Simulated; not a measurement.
# WMnS2, PBE: a self-consistent calculation at fixed positions

Program: an electronic-structure code (development build), plane waves with its own PAW datasets. The cell is a known structure type with other elements put in, at an estimated volume. It was generated, and needn't be a real material.

## Input

Lengths are in Å, energies in eV and positions fractional. Keys for the starting density, mixing and convergence are left out.

```yaml
crystal:
  lattice:
    - [3.45103009, 0.0, 0.0]
    - [-1.72551455, 2.98868605, 0.0]
    - [-1.72551455, 0.99622868, 6.26427745]
  atoms:
    - { symbol: W, position: [0.5, 0.5, 0.5], spin: 1, spin_axis: [1.0, 0.0, 0.0] }
    - { symbol: Mn, position: [0.0, 0.0, 0.0], spin: 4.5, spin_axis: [1.0, 0.0, 0.0] }
    - { symbol: S, position: [0.2667, 0.7333, 0.8001] }
    - { symbol: S, position: [0.7333, 0.2667, 0.1999] }
kpoints:
  mp_grid: { grid: [6, 6, 3], shift: [0.0, 0.0, 0.5] }
magnetization:
  noncollinear: true
  spin_orbit: false
  spin_spiral: { q: [-0.465, 0.014, -0.022] }
scf:
  occupations: { method: fermi_dirac }
hamiltonian:
  pseudopotentials: { kind: paw }
  xc: pbe
basis:
  ecutwfc: 420
```

## Result

- Free energy: -16086.6759 eV per cell, -4021.6690 eV per atom (its zero depends on the PAW datasets)
- Energy extrapolated to zero smearing: -16086.6230 eV per cell
- Valence electrons: 41
- k-points at the start of the run: 56
- Spin: spinor wavefunctions

Electrons near each atom are the smooth valence density's integral over a sphere (radii in Å: W 1.40, Mn 1.40, S 1.32). The spheres may overlap, only waves up to 11 Å⁻¹ are summed, and the values aren't ionic charges. The spin moments are the program's own, under a smooth weight round each atom that overlaps its neighbours', so an atom can show some of a neighbour's spin and they needn't add up to the total. Each is in the spiral's frame at its atom.

| Atom | Electrons | Spin moment (x, y, z), μB |
|---|---|---|
| W 1 | 12.00 | 0.03, 0.00, 0.00 |
| Mn 2 | 14.73 | 3.26, 0.00, 0.00 |
| S 3 | 5.57 | 0.04, 0.01, 0.00 |
| S 4 | 5.57 | 0.04, -0.01, 0.00 |

Long-wave Fourier components of the smooth valence density, as its integral over the cell times exp(-iG·r), in electrons:

| h k l | d, Å | Re | Im |
|---|---|---|---|
| 0 0 1 | 6.264 | 4.79 | 0.00 |
| 0 0 2 | 3.132 | 13.8 | 0.00 |
| 0 1 0 | 2.952 | 2.64 | 0.00 |
| 1 0 0 | 2.952 | 2.64 | 0.00 |
| 1 -1 -1 | 2.952 | 2.64 | 0.00 |
| 0 1 1 | 2.848 | 12.2 | 0.00 |
| 1 0 -1 | 2.848 | 12.2 | 0.00 |
| 1 -1 0 | 2.848 | 12.2 | 0.00 |
| 0 1 -1 | 2.522 | 18.3 | 0.00 |
| 1 0 1 | 2.522 | 18.3 | 0.00 |
| 1 -1 -2 | 2.522 | 18.3 | 0.00 |
| 0 1 2 | 2.339 | 1.99 | 0.00 |
| 1 0 -2 | 2.339 | 1.98 | 0.00 |
| 1 -1 1 | 2.339 | 1.99 | 0.00 |

This state isn't known to be the ground state.
